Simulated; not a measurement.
# CrCaF6, BLYP with spin-orbit coupling: a self-consistent calculation at fixed positions

Program: an electronic-structure code (development build), plane waves with its own PAW datasets. The cell is strained, with displaced atoms. It was generated, and needn't be a real material.

## Input

Lengths are in Å, energies in eV and positions fractional. Keys for the starting density, mixing and convergence are left out.

```yaml
crystal:
  lattice:
    - [2.627038, 4.801542, 0.090007]
    - [-2.753837, 4.874749, 0.085338]
    - [0.046394, -3.135926, 4.820236]
  atoms:
    - { symbol: Cr, position: [0.993701, 0.004242, 0.010104], spin: 3, spin_axis: [0.00807, -0.54531, 0.8382] }
    - { symbol: Ca, position: [0.494875, 0.509259, 0.499488] }
    - { symbol: F, position: [0.233285, 0.612004, 0.773439] }
    - { symbol: F, position: [0.914549, 0.224004, 0.774366] }
    - { symbol: F, position: [0.616717, 0.939005, 0.789556] }
    - { symbol: F, position: [0.774037, 0.382301, 0.232171] }
    - { symbol: F, position: [0.060188, 0.792665, 0.196296] }
    - { symbol: F, position: [0.372682, 0.088841, 0.241595] }
kpoints:
  mp_grid: { grid: [4, 4, 4], shift: [0.0, 0.0, 0.5] }
magnetization:
  noncollinear: true
  spin_orbit: true
scf:
  occupations: { method: cold, width: 0.0913 }
hamiltonian:
  pseudopotentials: { kind: paw_fr }
  xc: blyp
basis:
  ecutwfc: 420
```

## Result

- Free energy: -10079.9142 eV per cell, -1259.9893 eV per atom (its zero depends on the PAW datasets)
- Energy extrapolated to zero smearing: -10079.9142 eV per cell
- Valence electrons: 66
- k-points at the start of the run: 64
- Spin: spinor wavefunctions
- Total spin moment of the cell: about (0.9, -1.5, 0.9) μB

Electrons near each atom are the smooth valence density's integral over a sphere (radii in Å: Cr 1.40, Ca 1.40, F 0.96). The spheres may overlap, only waves up to 11 Å⁻¹ are summed, and the values aren't ionic charges. The spin moments are the program's own, under a smooth weight round each atom that overlaps its neighbours', so an atom can show some of a neighbour's spin and they needn't add up to the total.

| Atom | Electrons | Spin moment (x, y, z), μB |
|---|---|---|
| Cr 1 | 13.91 | 0.85, -1.37, 0.79 |
| Ca 2 | 8.38 | 0.00, 0.00, 0.00 |
| F 3 | 6.65 | 0.03, -0.05, 0.03 |
| F 4 | 6.65 | 0.03, -0.04, 0.02 |
| F 5 | 6.64 | 0.04, -0.07, 0.04 |
| F 6 | 6.67 | 0.05, -0.09, 0.05 |
| F 7 | 6.71 | 0.09, -0.14, 0.08 |
| F 8 | 6.64 | 0.03, -0.04, 0.03 |

Long-wave Fourier components of the smooth valence density, as its integral over the cell times exp(-iG·r), in electrons:

| h k l | d, Å | Re | Im |
|---|---|---|---|
| 0 0 1 | 4.876 | 10.6 | -0.58 |
| 0 1 0 | 4.543 | 8.28 | -1.25 |
| 1 1 -1 | 4.541 | 9.39 | 1.70 |
| 1 0 0 | 4.455 | 7.54 | 0.77 |
| 1 1 0 | 4.103 | 20.2 | 0.76 |
| 0 1 -1 | 3.958 | 20.3 | 1.90 |
| 1 0 -1 | 3.889 | 19.9 | 2.09 |
| 0 1 1 | 2.921 | 13.7 | -0.06 |
| 1 0 1 | 2.902 | 14.3 | -0.26 |
| 1 1 -2 | 2.867 | 11.5 | 4.03 |
| 1 2 -1 | 2.798 | -2.78 | 1.15 |
| 2 1 -1 | 2.733 | 0.06 | 0.36 |
| 1 -1 0 | 2.690 | 0.08 | 0.65 |
| 1 1 1 | 2.545 | 0.56 | 1.58 |

This state isn't known to be the ground state.
